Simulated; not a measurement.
# SbB2O6In, PBEsol with spin-orbit coupling: a self-consistent calculation at fixed positions

Program: an electronic-structure code (development build), plane waves with its own PAW datasets. The cell is a known structure type with other elements put in, then strained and with its atoms displaced. It was generated, and needn't be a real material.

## Input

Lengths are in Å, energies in eV and positions fractional. Keys for the starting density, mixing and convergence are left out.

```yaml
crystal:
  lattice:
    - [2.261234, 3.987189, 0.001071]
    - [-2.453143, 4.097987, 0.063667]
    - [-2.455355, 1.442443, 5.369953]
  atoms:
    - { symbol: Sb, position: [0.493525, 0.003091, 0.50437] }
    - { symbol: B, position: [0.256471, 0.451738, 0.819534] }
    - { symbol: B, position: [0.736192, 0.518368, 0.193066] }
    - { symbol: O, position: [0.515286, 0.24995, 0.722673] }
    - { symbol: O, position: [0.243647, 0.795304, 0.728555] }
    - { symbol: O, position: [0.970444, 0.505339, 0.731386] }
    - { symbol: O, position: [0.482365, 0.751913, 0.270146] }
    - { symbol: O, position: [0.763919, 0.211108, 0.264193] }
    - { symbol: O, position: [0.034051, 0.51503, 0.262064] }
    - { symbol: In, position: [0.993712, 0.997785, 0.003205] }
kpoints:
  mp_grid: { grid: [5, 5, 4], shift: [0.5, 0.5, 0.5] }
magnetization:
  noncollinear: true
  spin_orbit: true
scf:
  occupations: { method: fermi_dirac }
hamiltonian:
  pseudopotentials: { kind: paw_fr }
  xc: pbesol
basis:
  ecutwfc: 420
```

## Result

- Free energy: -15607.2289 eV per cell, -1560.7229 eV per atom (its zero depends on the PAW datasets)
- Energy extrapolated to zero smearing: -15607.2283 eV per cell
- Valence electrons: 70
- k-points at the start of the run: 50
- Spin: spinor wavefunctions, with every site's spin moment under 0.01 μB

Electrons near each atom are the smooth valence density's integral over a sphere (radii in Å: Sb 1.40, B 1.15, O 0.95, In 1.40). The spheres may overlap, only waves up to 11 Å⁻¹ are summed, and the values aren't ionic charges.

| Atom | Electrons |
|---|---|
| Sb 1 | 13.34 |
| B 2 | 5.32 |
| B 3 | 5.54 |
| O 4 | 5.83 |
| O 5 | 5.83 |
| O 6 | 5.98 |
| O 7 | 5.84 |
| O 8 | 5.97 |
| O 9 | 5.88 |
| In 10 | 11.60 |

Long-wave Fourier components of the smooth valence density, as its integral over the cell times exp(-iG·r), in electrons:

| h k l | d, Å | Re | Im |
|---|---|---|---|
| 0 0 1 | 5.326 | -3.97 | -0.05 |
| 0 1 1 | 4.050 | -0.75 | 0.50 |
| 1 1 0 | 3.902 | -0.82 | 0.54 |
| 1 0 0 | 3.856 | -1.16 | -0.31 |
| 0 1 0 | 3.642 | 8.49 | 0.24 |
| 1 1 1 | 3.626 | 9.85 | -0.45 |
| 1 0 -1 | 3.588 | 9.31 | 1.36 |
| 0 1 2 | 2.923 | 23.4 | -1.06 |
| 1 1 -1 | 2.820 | 21.8 | 1.33 |
| 1 0 1 | 2.803 | 23.6 | 0.23 |
| 0 0 2 | 2.663 | -10.9 | -1.64 |
| 1 1 2 | 2.524 | -1.31 | 0.08 |
| 1 0 -2 | 2.511 | -1.67 | -0.26 |
| 0 1 -1 | 2.497 | -2.03 | -0.11 |

This state isn't known to be the ground state.
